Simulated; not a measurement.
# ReF5Rb2, a composed functional: a self-consistent calculation at fixed positions

Program: an electronic-structure code (development build), plane waves with its own PAW datasets. The cell is a crystal's, with a point defect. It was generated, and needn't be a real material.

## Input

Lengths are in Å, energies in eV and positions fractional. Keys for the starting density, mixing and convergence are left out.

```yaml
crystal:
  lattice:
    - [3.128364, 5.349095, -0.183264]
    - [-3.096815, 5.33088, -0.072262]
    - [-0.087387, -0.116142, 4.703308]
  atoms:
    - { symbol: Re, position: [0.982468, 0.01965, 0.040898] }
    - { symbol: F, position: [0.298247, 0.842609, 0.235414] }
    - { symbol: F, position: [0.860428, 0.335043, 0.24236] }
    - { symbol: F, position: [0.801923, 0.851534, 0.166166] }
    - { symbol: F, position: [0.147059, 0.711463, 0.819661] }
    - { symbol: F, position: [0.704869, 0.183453, 0.805505] }
    - { symbol: Rb, position: [0.34436, 0.312672, 0.340374] }
    - { symbol: Rb, position: [0.666112, 0.711028, 0.719803] }
kpoints:
  mp_grid: { grid: [2, 2, 3], shift: [0, 0, 0] }
magnetization:
  spin_polarized: false
scf:
  occupations: { method: fermi_dirac }
hamiltonian:
  pseudopotentials: { kind: paw }
  xc: { preset: r2scan0, exx: 0.278 }
basis:
  ecutwfc: 500
```

## Result

The hybrid ran on the mesh above. Its free energy and density were then corrected to a 4×4×4 mesh, by adding the change that an r2SCAN run showed between the two meshes.

- Free energy: -21480.7364 eV per cell, -2685.0921 eV per atom (its zero depends on the PAW datasets)
- Valence electrons: 68
- k-points at the start of the run: 8
- Spin: not polarised

Electrons near each atom are the smooth valence density's integral over a sphere (radii in Å: Re 1.40, F 0.96, Rb 1.40). The spheres may overlap, only waves up to 11 Å⁻¹ are summed, and the values aren't ionic charges.

| Atom | Electrons |
|---|---|
| Re 1 | 14.36 |
| F 2 | 6.82 |
| F 3 | 6.79 |
| F 4 | 6.80 |
| F 5 | 6.79 |
| F 6 | 6.87 |
| Rb 7 | 7.44 |
| Rb 8 | 7.47 |

Long-wave Fourier components of the smooth valence density, as its integral over the cell times exp(-iG·r), in electrons:

| h k l | d, Å | Re | Im |
|---|---|---|---|
| 1 0 0 | 5.386 | 11.3 | 7.75 |
| 0 1 0 | 5.364 | 12.9 | 4.56 |
| 1 1 0 | 5.335 | 15.3 | 4.26 |
| 0 0 1 | 4.697 | 15.4 | -8.52 |
| 1 0 -1 | 3.642 | 18.0 | 9.52 |
| 1 1 -1 | 3.613 | 20.0 | 1.98 |
| 0 1 1 | 3.546 | 7.30 | -0.56 |
| 0 1 -1 | 3.522 | 17.4 | 7.96 |
| 1 0 1 | 3.446 | 8.16 | 0.45 |
| 1 1 1 | 3.444 | 6.09 | 4.78 |
| 1 -1 0 | 3.111 | 0.22 | 1.93 |
| 2 1 0 | 3.094 | 12.5 | -3.15 |
| 1 2 0 | 3.082 | 10.6 | -0.90 |
| 2 0 0 | 2.693 | -11.1 | 5.22 |

This state isn't known to be the ground state.
